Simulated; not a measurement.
# GeS4SrLi2, PBE: a self-consistent calculation at fixed positions

Program: an electronic-structure code (development build), plane waves with its own PAW datasets. The cell is disordered. It was generated, and needn't be a real material.

## Input

Lengths are in Å, energies in eV and positions fractional. Keys for the starting density, mixing and convergence are left out.

```yaml
crystal:
  lattice:
    - [6.131873, -1.025079, 0.259554]
    - [-0.744545, 5.380425, 0.06075]
    - [-0.211478, -0.868096, 5.827332]
  atoms:
    - { symbol: Ge, position: [0.03238, 0.881333, 0.000875] }
    - { symbol: S, position: [0.253018, 0.638402, 0.692775] }
    - { symbol: S, position: [0.984335, 0.127001, 0.584094] }
    - { symbol: S, position: [0.610712, 0.852586, 0.141258] }
    - { symbol: S, position: [0.312218, 0.975545, 0.405622] }
    - { symbol: Sr, position: [0.710384, 0.525606, 0.514938] }
    - { symbol: Li, position: [0.818769, 0.310802, 0.982349] }
    - { symbol: Li, position: [0.217931, 0.39845, 0.24839] }
kpoints:
  mp_grid: { grid: [3, 4, 3], shift: [0.0, 0.5, 0.5] }
magnetization:
  spin_polarized: false
scf:
  occupations: { method: fermi_dirac }
  lower_state_search: "off"
hamiltonian:
  pseudopotentials: { kind: paw }
  xc: pbe
basis:
  ecutwfc: 420
```

## Result

- Free energy: -11859.4854 eV per cell, -1482.4357 eV per atom (its zero depends on the PAW datasets)
- Energy extrapolated to zero smearing: -11859.4327 eV per cell
- Valence electrons: 54
- k-points at the start of the run: 18
- Spin: not polarised

Electrons near each atom are the smooth valence density's integral over a sphere (radii in Å: Ge 1.40, S 1.32, Sr 1.40, Li 1.40). The spheres may overlap, only waves up to 11 Å⁻¹ are summed, and the values aren't ionic charges.

| Atom | Electrons |
|---|---|
| Ge 1 | 12.52 |
| S 2 | 5.10 |
| S 3 | 5.15 |
| S 4 | 5.13 |
| S 5 | 5.06 |
| Sr 6 | 7.95 |
| Li 7 | 2.47 |
| Li 8 | 2.46 |

Long-wave Fourier components of the smooth valence density, as its integral over the cell times exp(-iG·r), in electrons:

| h k l | d, Å | Re | Im |
|---|---|---|---|
| 1 0 0 | 5.940 | 11.0 | -1.01 |
| 0 0 1 | 5.845 | 0.34 | -0.95 |
| 0 1 0 | 5.144 | 6.59 | 10.4 |
| 1 -1 0 | 4.626 | 5.74 | -6.44 |
| 1 0 -1 | 4.185 | 8.71 | -5.46 |
| 1 0 1 | 4.148 | 9.92 | 3.74 |
| 0 1 -1 | 4.130 | 10.1 | 11.6 |
| 1 -1 1 | 3.832 | 2.29 | -3.33 |
| 0 1 1 | 3.640 | 9.99 | 3.62 |
| 1 -1 -1 | 3.452 | 2.78 | -0.64 |
| 1 1 0 | 3.419 | 10.0 | -3.84 |
| 1 1 -1 | 3.073 | 6.18 | 3.97 |
| 2 -1 0 | 2.983 | 8.07 | -3.80 |
| 2 0 0 | 2.970 | 0.62 | -5.33 |

This state isn't known to be the ground state.
